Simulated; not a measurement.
# NaCd4Te3, a composed functional: a self-consistent calculation at fixed positions

Program: an electronic-structure code (development build), plane waves with its own PAW datasets. The cell is a known structure type with other elements put in, at an estimated volume. It was generated, and needn't be a real material.

## Input

Lengths are in Å, energies in eV and positions fractional. Keys for the starting density, mixing and convergence are left out.

```yaml
crystal:
  lattice:
    - [2.381305, 4.124534, 0.0]
    - [-2.381305, 4.124534, 0.0]
    - [0.0, -2.749689, 12.003281]
  atoms:
    - { symbol: Na, position: [0.5, 0.5, 0.5] }
    - { symbol: Cd, position: [0.09568, 0.09568, 0.28704] }
    - { symbol: Cd, position: [0.90432, 0.90432, 0.71296] }
    - { symbol: Cd, position: [0.29908, 0.29908, 0.89724] }
    - { symbol: Cd, position: [0.70092, 0.70092, 0.10276] }
    - { symbol: Te, position: [0.22053, 0.22053, 0.66159] }
    - { symbol: Te, position: [0.77947, 0.77947, 0.33841] }
    - { symbol: Te, position: [0.0, 0.0, 0.0] }
kpoints:
  mp_grid: { grid: [3, 3, 1], shift: [0, 0, 0] }
magnetization:
  spin_polarized: false
scf:
  occupations: { method: fermi_dirac }
hamiltonian:
  pseudopotentials: { kind: paw }
  xc: { preset: r2scan0, exx: 0.109 }
basis:
  ecutwfc: 500
```

## Result

The hybrid ran on the mesh above. Its free energy and density were then corrected to a 5×5×2 mesh, by adding the change that an r2SCAN run showed between the two meshes.

- Free energy: -55546.4557 eV per cell, -6943.3070 eV per atom (its zero depends on the PAW datasets)
- Valence electrons: 137
- k-points at the start of the run: 4
- Spin: not polarised

Electrons near each atom are the smooth valence density's integral over a sphere (radii in Å: Na 1.40, Cd 1.40, Te 1.40). The spheres may overlap, only waves up to 11 Å⁻¹ are summed, and the values aren't ionic charges.

| Atom | Electrons |
|---|---|
| Na 1 | 8.19 |
| Cd 2 | 18.73 |
| Cd 3 | 18.73 |
| Cd 4 | 18.71 |
| Cd 5 | 18.71 |
| Te 6 | 14.21 |
| Te 7 | 14.21 |
| Te 8 | 14.09 |

Long-wave Fourier components of the smooth valence density, as its integral over the cell times exp(-iG·r), in electrons:

| h k l | d, Å | Re | Im |
|---|---|---|---|
| 0 0 1 | 12.003 | 12.5 | 0.00 |
| 0 0 2 | 6.002 | -12.3 | 0.00 |
| 0 1 0 | 4.098 | 25.3 | 0.00 |
| 1 0 0 | 4.098 | 25.3 | 0.00 |
| 1 1 -1 | 4.098 | 25.3 | 0.00 |
| 0 1 -1 | 4.020 | -17.1 | 0.00 |
| 1 0 -1 | 4.020 | -17.1 | 0.00 |
| 1 1 0 | 4.020 | -17.2 | 0.00 |
| 0 0 3 | 4.001 | 36.3 | 0.00 |
| 0 1 1 | 3.750 | 22.3 | 0.00 |
| 1 0 1 | 3.750 | 22.3 | 0.00 |
| 1 1 -2 | 3.750 | 22.3 | 0.00 |
| 0 1 -2 | 3.579 | -38.5 | 0.00 |
| 1 0 -2 | 3.579 | -38.5 | 0.00 |

This state isn't known to be the ground state.
